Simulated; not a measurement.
# Ge2Ru2Th, PBE with spin-orbit coupling: a self-consistent calculation at fixed positions

Program: an electronic-structure code (development build), plane waves with its own PAW datasets. The cell is a known structure type with other elements put in, at an estimated volume. It was generated, and needn't be a real material.

## Input

Lengths are in Å, energies in eV and positions fractional. Keys for the starting density, mixing and convergence are left out.

```yaml
crystal:
  lattice:
    - [0.0, 4.33604267, 0.0]
    - [4.33604267, 0.0, 0.0]
    - [2.16802134, 2.16802134, -5.03601975]
  atoms:
    - { symbol: Ge, position: [0.375, 0.375, 0.25] }
    - { symbol: Ge, position: [0.625, 0.625, 0.75] }
    - { symbol: Ru, position: [0.75, 0.25, 0.5], spin: 2, spin_axis: [0.36771, 0.36771, -0.85415] }
    - { symbol: Ru, position: [0.25, 0.75, 0.5], spin: 2, spin_axis: [0.36771, 0.36771, -0.85415] }
    - { symbol: Th, position: [0.0, 0.0, 0.0] }
kpoints:
  mp_grid: { grid: [5, 5, 4], shift: [0.0, 0.0, 0.5] }
magnetization:
  noncollinear: true
  spin_orbit: true
scf:
  occupations: { method: fermi_dirac, width: 0.0733 }
hamiltonian:
  pseudopotentials: { kind: paw_fr }
  xc: pbe
basis:
  ecutwfc: 420
```

## Result

- Free energy: -33660.9756 eV per cell, -6732.1951 eV per atom (its zero depends on the PAW datasets)
- Energy extrapolated to zero smearing: -33660.9505 eV per cell
- Valence electrons: 72
- k-points at the start of the run: 30
- Spin: spinor wavefunctions, with every site's spin moment under 0.01 μB

Electrons near each atom are the smooth valence density's integral over a sphere (radii in Å: Ge 1.40, Ru 1.40, Th 1.40). The spheres may overlap, only waves up to 11 Å⁻¹ are summed, and the values aren't ionic charges.

| Atom | Electrons |
|---|---|
| Ge 1 | 13.36 |
| Ge 2 | 13.36 |
| Ru 3 | 15.25 |
| Ru 4 | 15.25 |
| Th 5 | 8.46 |

Long-wave Fourier components of the smooth valence density, as its integral over the cell times exp(-iG·r), in electrons:

| h k l | d, Å | Re | Im |
|---|---|---|---|
| 0 0 1 | 5.036 | -18.9 | 0.00 |
| 0 1 1 | 3.983 | -9.67 | 0.00 |
| 1 0 1 | 3.983 | -9.67 | 0.00 |
| 0 1 0 | 3.983 | -9.67 | 0.00 |
| 1 0 0 | 3.983 | -9.67 | 0.00 |
| 1 1 1 | 3.066 | 3.75 | 0.00 |
| 1 -1 0 | 3.066 | 3.75 | 0.00 |
| 0 1 2 | 2.655 | 15.5 | 0.00 |
| 1 0 2 | 2.655 | 15.5 | 0.00 |
| 0 1 -1 | 2.655 | 15.5 | 0.00 |
| 1 0 -1 | 2.655 | 15.5 | 0.00 |
| 1 1 2 | 2.619 | 19.5 | 0.00 |
| 1 -1 1 | 2.619 | 19.5 | 0.00 |
| 1 -1 -1 | 2.619 | 19.5 | 0.00 |

This state isn't known to be the ground state.
